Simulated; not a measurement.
# F19W8, r2SCAN: a self-consistent calculation at fixed positions

Program: an electronic-structure code (development build), plane waves with its own PAW datasets. The cell is a crystal's, with a point defect. It was generated, and needn't be a real material.

## Input

Lengths are in Å, energies in eV and positions fractional. Keys for the starting density, mixing and convergence are left out.

```yaml
crystal:
  lattice:
    - [4.692087, 2.765567, -0.038859]
    - [-3.277901, 5.790669, 0.007694]
    - [1.514553, 0.903584, 7.57302]
  atoms:
    - { symbol: F, position: [0.304822, 0.743013, 0.555536] }
    - { symbol: F, position: [0.312671, 0.230047, 0.560931] }
    - { symbol: F, position: [0.824071, 0.996511, 0.553114] }
    - { symbol: F, position: [0.81103, 0.47913, 0.554158] }
    - { symbol: F, position: [0.188868, 0.493562, 0.436306] }
    - { symbol: F, position: [0.173493, 0.019211, 0.442008] }
    - { symbol: F, position: [0.689424, 0.76226, 0.436933] }
    - { symbol: F, position: [0.677424, 0.244895, 0.448123] }
    - { symbol: F, position: [0.185627, 0.258714, 0.007532] }
    - { symbol: F, position: [0.166768, 0.756247, 0.995318] }
    - { symbol: F, position: [0.660438, 0.005164, 0.010405] }
    - { symbol: F, position: [0.694242, 0.49231, 0.994332] }
    - { symbol: F, position: [0.343843, 0.515082, 0.012787] }
    - { symbol: F, position: [0.340387, 0.007774, 0.00583] }
    - { symbol: F, position: [0.830791, 0.254546, 0.006128] }
    - { symbol: F, position: [0.01094, 0.236726, 0.499616] }
    - { symbol: F, position: [0.001989, 0.746243, 0.495393] }
    - { symbol: F, position: [0.502993, 0.494421, 0.487086] }
    - { symbol: F, position: [0.489911, 0.001392, 0.488836] }
    - { symbol: W, position: [0.434053, 0.746317, 0.219322] }
    - { symbol: W, position: [0.42665, 0.245708, 0.217973] }
    - { symbol: W, position: [0.95032, 0.990018, 0.207985] }
    - { symbol: W, position: [0.942565, 0.505988, 0.221757] }
    - { symbol: W, position: [0.079099, 0.493253, 0.779215] }
    - { symbol: W, position: [0.088604, 0.005452, 0.766637] }
    - { symbol: W, position: [0.596268, 0.73306, 0.760522] }
    - { symbol: W, position: [0.58624, 0.258731, 0.775219] }
kpoints:
  mp_grid: { grid: [4, 3, 3], shift: [0.5, 0.5, 0.5] }
magnetization:
  spin_polarized: false
scf:
  occupations: { method: fermi_dirac }
  lower_state_search: "off"
hamiltonian:
  pseudopotentials: { kind: paw }
  xc: r2scan
basis:
  ecutwfc: 500
```

## Result

- Free energy: -98483.5328 eV per cell, -3647.5383 eV per atom (its zero depends on the PAW datasets)
- Energy extrapolated to zero smearing: -98483.1560 eV per cell
- Valence electrons: 245
- k-points at the start of the run: 18
- Spin: not polarised

Electrons near each atom are the smooth valence density's integral over a sphere (radii in Å: F 0.96, W 1.40). The spheres may overlap, only waves up to 11 Å⁻¹ are summed, and the values aren't ionic charges.

| Atom | Electrons |
|---|---|
| F 1 | 6.71 |
| F 2 | 6.75 |
| F 3 | 6.73 |
| F 4 | 6.72 |
| F 5 | 6.73 |
| F 6 | 6.76 |
| F 7 | 6.72 |
| F 8 | 6.73 |
| F 9 | 6.82 |
| F 10 | 6.76 |
| F 11 | 6.78 |
| F 12 | 6.80 |
| F 13 | 6.82 |
| F 14 | 6.84 |
| F 15 | 6.83 |
| F 16 | 6.78 |
| F 17 | 6.76 |
| F 18 | 6.76 |
| F 19 | 6.76 |
| W 20 | 11.80 |
| W 21 | 11.83 |
| W 22 | 11.81 |
| W 23 | 11.81 |
| W 24 | 11.80 |
| W 25 | 11.78 |
| W 26 | 11.77 |
| W 27 | 11.81 |

Long-wave Fourier components of the smooth valence density, as its integral over the cell times exp(-iG·r), in electrons:

| h k l | d, Å | Re | Im |
|---|---|---|---|
| 0 0 1 | 7.585 | -13.9 | -2.44 |
| 0 1 0 | 6.653 | -0.50 | -8.55 |
| 1 0 0 | 5.313 | -1.59 | -7.25 |
| 0 1 1 | 5.008 | -0.16 | -7.07 |
| 0 1 -1 | 4.995 | -3.67 | -4.00 |
| 1 0 1 | 4.885 | -6.27 | -3.89 |
| 1 1 0 | 4.185 | 4.30 | -4.20 |
| 1 -1 0 | 4.118 | -2.53 | -1.27 |
| 1 1 1 | 3.970 | 7.22 | 0.31 |
| 1 0 -1 | 3.962 | -0.35 | -5.29 |
| 1 -1 1 | 3.906 | -6.13 | 2.12 |
| 0 0 2 | 3.793 | 32.9 | -5.05 |
| 1 0 2 | 3.468 | -4.13 | -4.34 |
| 1 1 -1 | 3.420 | 1.29 | -3.68 |

This state isn't known to be the ground state.
